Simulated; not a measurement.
# Sm2Au2, r2SCAN: a self-consistent calculation at fixed positions

Program: an electronic-structure code (development build), plane waves with its own PAW datasets. The cell is a known structure type with other elements put in, at an estimated volume. It was generated, and needn't be a real material.

## Input

Lengths are in Å, energies in eV and positions fractional. Keys for the starting density, mixing and convergence are left out.

```yaml
crystal:
  lattice:
    - [2.135461, 3.698722, 0.0]
    - [-2.135461, 3.698722, 0.0]
    - [0.0, 0.0, 5.587444]
  atoms:
    - { symbol: Sm, position: [0.3333, 0.3334, 0.25] }
    - { symbol: Sm, position: [0.6666, 0.6667, 0.75] }
    - { symbol: Au, position: [0.0, 0.0, 0.0] }
    - { symbol: Au, position: [0.0, 0.0, 0.5] }
kpoints:
  mp_grid: { grid: [5, 5, 3], shift: [0.0, 0.0, 0.0] }
magnetization:
  spin_polarized: false
scf:
  occupations: { method: fermi_dirac, width: 0.1224 }
  lower_state_search: "off"
hamiltonian:
  pseudopotentials: { kind: paw }
  xc: r2scan
basis:
  ecutwfc: 500
```

## Result

- Free energy: -42834.3299 eV per cell, -10708.5825 eV per atom (its zero depends on the PAW datasets)
- Energy extrapolated to zero smearing: -42834.0778 eV per cell
- Valence electrons: 70
- k-points at the start of the run: 18
- Spin: not polarised

Electrons near each atom are the smooth valence density's integral over a sphere (radii in Å: Sm 1.40, Au 1.40). The spheres may overlap, only waves up to 11 Å⁻¹ are summed, and the values aren't ionic charges.

| Atom | Electrons |
|---|---|
| Sm 1 | 13.93 |
| Sm 2 | 13.93 |
| Au 3 | 18.22 |
| Au 4 | 18.22 |

Long-wave Fourier components of the smooth valence density, as its integral over the cell times exp(-iG·r), in electrons:

| h k l | d, Å | Re | Im |
|---|---|---|---|
| 0 1 0 | 3.699 | 17.1 | 0.00 |
| 1 0 0 | 3.699 | 17.1 | 0.00 |
| 1 1 0 | 3.699 | 17.1 | 0.00 |
| 0 1 1 | 3.084 | -15.5 | 0.00 |
| 0 1 -1 | 3.084 | 15.5 | 0.00 |
| 1 0 1 | 3.084 | -15.5 | 0.00 |
| 1 0 -1 | 3.084 | 15.5 | 0.00 |
| 1 1 1 | 3.084 | 15.5 | 0.00 |
| 1 1 -1 | 3.084 | -15.5 | 0.00 |
| 0 0 2 | 2.794 | 5.73 | 0.00 |
| 0 1 2 | 2.229 | 22.7 | 0.00 |
| 0 1 -2 | 2.229 | 22.7 | 0.00 |
| 1 0 2 | 2.229 | 22.7 | 0.00 |
| 1 0 -2 | 2.229 | 22.7 | 0.00 |

A later search on this cell and these settings reached a state 110 meV per atom lower, so the state above isn't the ground state.
